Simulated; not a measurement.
# K2F6RhNa, PBE: a self-consistent calculation at fixed positions

Program: an electronic-structure code (development build), plane waves with its own PAW datasets. The cell is a slab in vacuum. It was generated, and needn't be a real material.

## Input

Lengths are in Å, energies in eV and positions fractional. Keys for the starting density, mixing and convergence are left out.

```yaml
crystal:
  lattice:
    - [5.974873, 0.0, 0.0]
    - [2.862999, 5.064218, 0.0]
    - [0.0, 0.0, 16.628158]
  atoms:
    - { symbol: K, position: [0.274004, 0.281908, 0.042177] }
    - { symbol: K, position: [0.969018, 0.916108, 0.177416] }
    - { symbol: F, position: [0.264532, 0.821948, 0.049518] }
    - { symbol: F, position: [0.45206, 0.416319, 0.192943] }
    - { symbol: F, position: [0.029488, 0.396256, 0.181585] }
    - { symbol: F, position: [0.816968, 0.838931, 0.039204] }
    - { symbol: F, position: [0.832699, 0.279272, 0.023349] }
    - { symbol: F, position: [0.498751, 0.930095, 0.178241] }
    - { symbol: Rh, position: [0.344828, 0.226755, 0.243092] }
    - { symbol: Na, position: [0.638482, 0.572444, 0.103797] }
kpoints:
  mp_grid: { grid: [4, 4, 1], shift: [0.5, 0.0, 0.0] }
magnetization:
  spin_polarized: false
scf:
  occupations: { method: fermi_dirac }
  lower_state_search: "off"
hamiltonian:
  pseudopotentials: { kind: paw }
  xc: pbe
basis:
  ecutwfc: 420
```

## Result

- Free energy: -15813.2510 eV per cell, -1581.3251 eV per atom (its zero depends on the PAW datasets)
- Energy extrapolated to zero smearing: -15813.0751 eV per cell
- Valence electrons: 86
- k-points at the start of the run: 8
- Spin: not polarised

Electrons near each atom are the smooth valence density's integral over a sphere (radii in Å: K 1.40, F 0.96, Rh 1.40, Na 1.40). The spheres may overlap, only waves up to 11 Å⁻¹ are summed, and the values aren't ionic charges.

| Atom | Electrons |
|---|---|
| K 1 | 7.82 |
| K 2 | 7.84 |
| F 3 | 6.59 |
| F 4 | 6.81 |
| F 5 | 6.70 |
| F 6 | 6.54 |
| F 7 | 6.57 |
| F 8 | 6.73 |
| Rh 9 | 16.91 |
| Na 10 | 8.60 |

Long-wave Fourier components of the smooth valence density, as its integral over the cell times exp(-iG·r), in electrons:

| h k l | d, Å | Re | Im |
|---|---|---|---|
| 0 0 1 | 16.628 | 49.0 | -55.9 |
| 0 0 2 | 8.314 | -6.71 | -44.3 |
| 0 0 3 | 5.543 | -10.5 | -3.14 |
| 1 0 0 | 5.201 | -8.05 | -9.21 |
| 1 1 0 | 5.091 | -12.4 | 2.32 |
| 0 1 0 | 5.064 | -0.06 | -13.1 |
| 1 0 1 | 4.964 | -10.5 | 12.2 |
| 1 0 -1 | 4.964 | 11.8 | -7.65 |
| 1 1 1 | 4.868 | 5.50 | 8.95 |
| 1 1 -1 | 4.868 | -4.67 | -17.7 |
| 0 1 1 | 4.845 | -12.9 | 0.67 |
| 0 1 -1 | 4.845 | 11.5 | -0.09 |
| 1 0 2 | 4.410 | 11.4 | 16.6 |
| 1 0 -2 | 4.410 | 9.91 | 10.5 |

This state isn't known to be the ground state.
